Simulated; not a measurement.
# Th2O8Si2, a composed functional: a self-consistent calculation at fixed positions

Program: an electronic-structure code (development build), plane waves with its own PAW datasets. The cell matches entry 1532284 of the Crystallography Open Database, at 1.020 times its volume per atom.

## Input

Lengths are in Å, energies in eV and positions fractional. Keys for the starting density, mixing and convergence are left out.

```yaml
crystal:
  lattice:
    - [-3.523534, 3.523534, 3.181248]
    - [3.523534, -3.523534, 3.181248]
    - [3.523534, 3.523534, -3.181248]
  atoms:
    - { symbol: Th, position: [0.0, 0.0, 0.0] }
    - { symbol: Th, position: [0.75, 0.25, 0.5] }
    - { symbol: O, position: [0.513, 0.347, 0.166] }
    - { symbol: O, position: [0.097, 0.431, 0.334] }
    - { symbol: O, position: [0.181, 0.347, 0.834] }
    - { symbol: O, position: [0.097, 0.763, 0.666] }
    - { symbol: O, position: [0.237, 0.903, 0.334] }
    - { symbol: O, position: [0.653, 0.487, 0.834] }
    - { symbol: O, position: [0.569, 0.903, 0.666] }
    - { symbol: O, position: [0.653, 0.819, 0.166] }
    - { symbol: Si, position: [0.5, 0.5, 0.0] }
    - { symbol: Si, position: [0.25, 0.75, 0.5] }
kpoints:
  mp_grid: { grid: [4, 4, 4], shift: [0.0, 0.0, 0.0] }
magnetization:
  spin_polarized: false
scf:
  occupations: { method: tetrahedron }
  lower_state_search: "off"
hamiltonian:
  pseudopotentials: { kind: paw }
  xc: { exchange: r2scan, correlation: pbe }
basis:
  ecutwfc: 500
```

## Result

- Free energy: -32332.4757 eV per cell, -2694.3730 eV per atom (its zero depends on the PAW datasets)
- Valence electrons: 80
- k-points at the start of the run: 13
- Spin: not polarised

Electrons near each atom are the smooth valence density's integral over a sphere (radii in Å: Th 1.40, O 0.95, Si 1.40). The spheres may overlap, only waves up to 11 Å⁻¹ are summed, and the values aren't ionic charges.

| Atom | Electrons |
|---|---|
| Th 1 | 8.41 |
| Th 2 | 8.41 |
| O 3 | 5.99 |
| O 4 | 5.99 |
| O 5 | 5.99 |
| O 6 | 5.99 |
| O 7 | 5.99 |
| O 8 | 5.99 |
| O 9 | 5.99 |
| O 10 | 5.99 |
| Si 11 | 9.45 |
| Si 12 | 9.45 |

Long-wave Fourier components of the smooth valence density, as its integral over the cell times exp(-iG·r), in electrons:

| h k l | d, Å | Re | Im |
|---|---|---|---|
| 0 1 0 | 4.723 | -0.07 | 0.07 |
| 0 1 -1 | 4.723 | -0.07 | -0.07 |
| 1 0 0 | 4.723 | -0.07 | -0.07 |
| 1 0 -1 | 4.723 | -0.07 | 0.07 |
| 1 -1 1 | 3.523 | 22.9 | 0.00 |
| 1 -1 -1 | 3.523 | 22.9 | 0.00 |
| 0 1 1 | 2.824 | -4.64 | -4.64 |
| 0 1 -2 | 2.824 | -4.64 | 4.64 |
| 1 0 1 | 2.824 | -4.64 | 4.64 |
| 1 0 -2 | 2.824 | -4.64 | -4.64 |
| 1 -2 0 | 2.824 | -4.64 | 4.64 |
| 1 -2 1 | 2.824 | -4.64 | -4.64 |
| 2 -1 0 | 2.824 | -4.64 | 4.64 |
| 2 -1 -1 | 2.824 | -4.64 | -4.64 |

This state isn't known to be the ground state.
